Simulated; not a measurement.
# HN2Cl6, a composed functional: a self-consistent calculation at fixed positions

Program: an electronic-structure code (development build), plane waves with its own PAW datasets. The cell is a known structure type with other elements put in, at an estimated volume. It was generated, and needn't be a real material.

## Input

Lengths are in Å, energies in eV and positions fractional. Keys for the starting density, mixing and convergence are left out.

```yaml
crystal:
  lattice:
    - [0.0, 4.348278, 4.348278]
    - [4.348278, 0.0, 4.348278]
    - [4.348278, 4.348278, 0.0]
  atoms:
    - { symbol: H, position: [0.0, 0.0, 0.0] }
    - { symbol: "N", position: [0.25, 0.25, 0.25] }
    - { symbol: "N", position: [0.75, 0.75, 0.75] }
    - { symbol: Cl, position: [0.237, 0.763, 0.763] }
    - { symbol: Cl, position: [0.763, 0.237, 0.763] }
    - { symbol: Cl, position: [0.763, 0.237, 0.237] }
    - { symbol: Cl, position: [0.237, 0.763, 0.237] }
    - { symbol: Cl, position: [0.763, 0.763, 0.237] }
    - { symbol: Cl, position: [0.237, 0.237, 0.763] }
kpoints:
  mp_grid: { grid: [4, 4, 4], shift: [0.0, 0.0, 0.0] }
magnetization:
  spin_polarized: false
scf:
  occupations: { method: fermi_dirac }
  lower_state_search: "off"
hamiltonian:
  pseudopotentials: { kind: paw }
  xc: { exchange: slater, correlation: pbe }
basis:
  ecutwfc: 420
```

## Result

- Free energy: -6888.0957 eV per cell, -765.3440 eV per atom (its zero depends on the PAW datasets)
- Energy extrapolated to zero smearing: -6887.8633 eV per cell
- Valence electrons: 53
- k-points at the start of the run: 8
- Spin: not polarised

Electrons near each atom are the smooth valence density's integral over a sphere (radii in Å: H 0.66, N 1.02, Cl 1.28). The spheres may overlap, only waves up to 11 Å⁻¹ are summed, and the values aren't ionic charges.

| Atom | Electrons |
|---|---|
| H 1 | 0.39 |
| N 2 | 3.90 |
| N 3 | 3.90 |
| Cl 4 | 5.85 |
| Cl 5 | 5.85 |
| Cl 6 | 5.85 |
| Cl 7 | 5.85 |
| Cl 8 | 5.85 |
| Cl 9 | 5.85 |

Long-wave Fourier components of the smooth valence density, as its integral over the cell times exp(-iG·r), in electrons:

| h k l | d, Å | Re | Im |
|---|---|---|---|
| 0 0 1 | 5.021 | 3.35 | 0.00 |
| 0 1 0 | 5.021 | 3.35 | 0.00 |
| 1 0 0 | 5.021 | 3.35 | 0.00 |
| 1 1 1 | 5.021 | 3.35 | 0.00 |
| 0 1 1 | 4.348 | 2.74 | 0.00 |
| 1 0 1 | 4.348 | 2.74 | 0.00 |
| 1 1 0 | 4.348 | 2.74 | 0.00 |
| 1 2 1 | 3.075 | -0.04 | 0.00 |
| 2 1 1 | 3.075 | -0.04 | 0.00 |
| 0 1 -1 | 3.075 | -0.04 | 0.00 |
| 1 0 -1 | 3.075 | -0.04 | 0.00 |
| 1 1 2 | 3.075 | -0.04 | 0.00 |
| 1 -1 0 | 3.075 | -0.04 | 0.00 |
| 0 1 2 | 2.622 | -0.03 | 0.00 |

This state isn't known to be the ground state.
